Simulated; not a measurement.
# P6Zn6Pr2, PBE: a self-consistent calculation at fixed positions

Program: an electronic-structure code (development build), plane waves with its own PAW datasets. The cell is strained, with displaced atoms. It was generated, and needn't be a real material.

## Input

Lengths are in Å, energies in eV and positions fractional. Keys for the starting density, mixing and convergence are left out.

```yaml
crystal:
  lattice:
    - [1.992903, 3.413942, 0.027304]
    - [-2.085335, 3.467308, 0.06378]
    - [-0.180141, 0.259706, 20.830932]
  atoms:
    - { symbol: P, position: [0.405134, 0.258771, 0.590781] }
    - { symbol: P, position: [0.641358, 0.71417, 0.085647] }
    - { symbol: P, position: [0.335026, 0.371734, 0.917052] }
    - { symbol: P, position: [0.700131, 0.685457, 0.407563] }
    - { symbol: Zn, position: [0.369742, 0.316826, 0.126339] }
    - { symbol: Zn, position: [0.741823, 0.603836, 0.634428] }
    - { symbol: Zn, position: [0.362215, 0.286796, 0.370261] }
    - { symbol: Zn, position: [0.644766, 0.628217, 0.880398] }
    - { symbol: Zn, position: [0.330488, 0.406631, 0.743702] }
    - { symbol: Zn, position: [0.681929, 0.661293, 0.244235] }
    - { symbol: P, position: [0.417001, 0.359716, 0.250239] }
    - { symbol: P, position: [0.704769, 0.726049, 0.746733] }
    - { symbol: Pr, position: [0.981561, 0.043973, 0.009896] }
    - { symbol: Pr, position: [0.036527, 0.979822, 0.491319] }
kpoints:
  mp_grid: { grid: [5, 5, 1], shift: [0.0, 0.0, 0.0] }
magnetization:
  spin_polarized: false
scf:
  occupations: { method: fermi_dirac }
  lower_state_search: "off"
hamiltonian:
  pseudopotentials: { kind: paw }
  xc: pbe
basis:
  ecutwfc: 420
```

## Result

- Free energy: -38322.4551 eV per cell, -2737.3182 eV per atom (its zero depends on the PAW datasets)
- Energy extrapolated to zero smearing: -38321.9979 eV per cell
- Valence electrons: 128
- k-points at the start of the run: 13
- Spin: not polarised

Electrons near each atom are the smooth valence density's integral over a sphere (radii in Å: P 1.39, Zn 1.40, Pr 1.40). The spheres may overlap, only waves up to 11 Å⁻¹ are summed, and the values aren't ionic charges.

| Atom | Electrons |
|---|---|
| P 1 | 4.49 |
| P 2 | 4.70 |
| P 3 | 4.73 |
| P 4 | 4.66 |
| Zn 5 | 11.27 |
| Zn 6 | 11.29 |
| Zn 7 | 11.34 |
| Zn 8 | 11.36 |
| Zn 9 | 11.45 |
| Zn 10 | 11.56 |
| P 11 | 4.90 |
| P 12 | 4.67 |
| Pr 13 | 10.48 |
| Pr 14 | 10.40 |

Long-wave Fourier components of the smooth valence density, as its integral over the cell times exp(-iG·r), in electrons:

| h k l | d, Å | Re | Im |
|---|---|---|---|
| 0 0 1 | 20.823 | 1.05 | -1.71 |
| 0 0 2 | 10.412 | -1.78 | -2.12 |
| 0 0 3 | 6.941 | 4.10 | -3.52 |
| 0 0 4 | 5.206 | -3.46 | 6.12 |
| 0 0 5 | 4.165 | -4.17 | -3.60 |
| 0 1 0 | 3.548 | -23.6 | -2.46 |
| 0 1 1 | 3.514 | -9.97 | -8.26 |
| 0 1 -1 | 3.482 | 5.83 | 7.78 |
| 0 0 6 | 3.471 | -15.8 | -4.78 |
| 1 0 0 | 3.467 | -21.1 | 4.04 |
| 1 1 0 | 3.439 | -14.5 | 1.23 |
| 1 0 -1 | 3.421 | 0.84 | -2.85 |
| 1 0 1 | 3.419 | -8.67 | 5.16 |
| 1 1 1 | 3.407 | 9.76 | 1.65 |

This state isn't known to be the ground state.
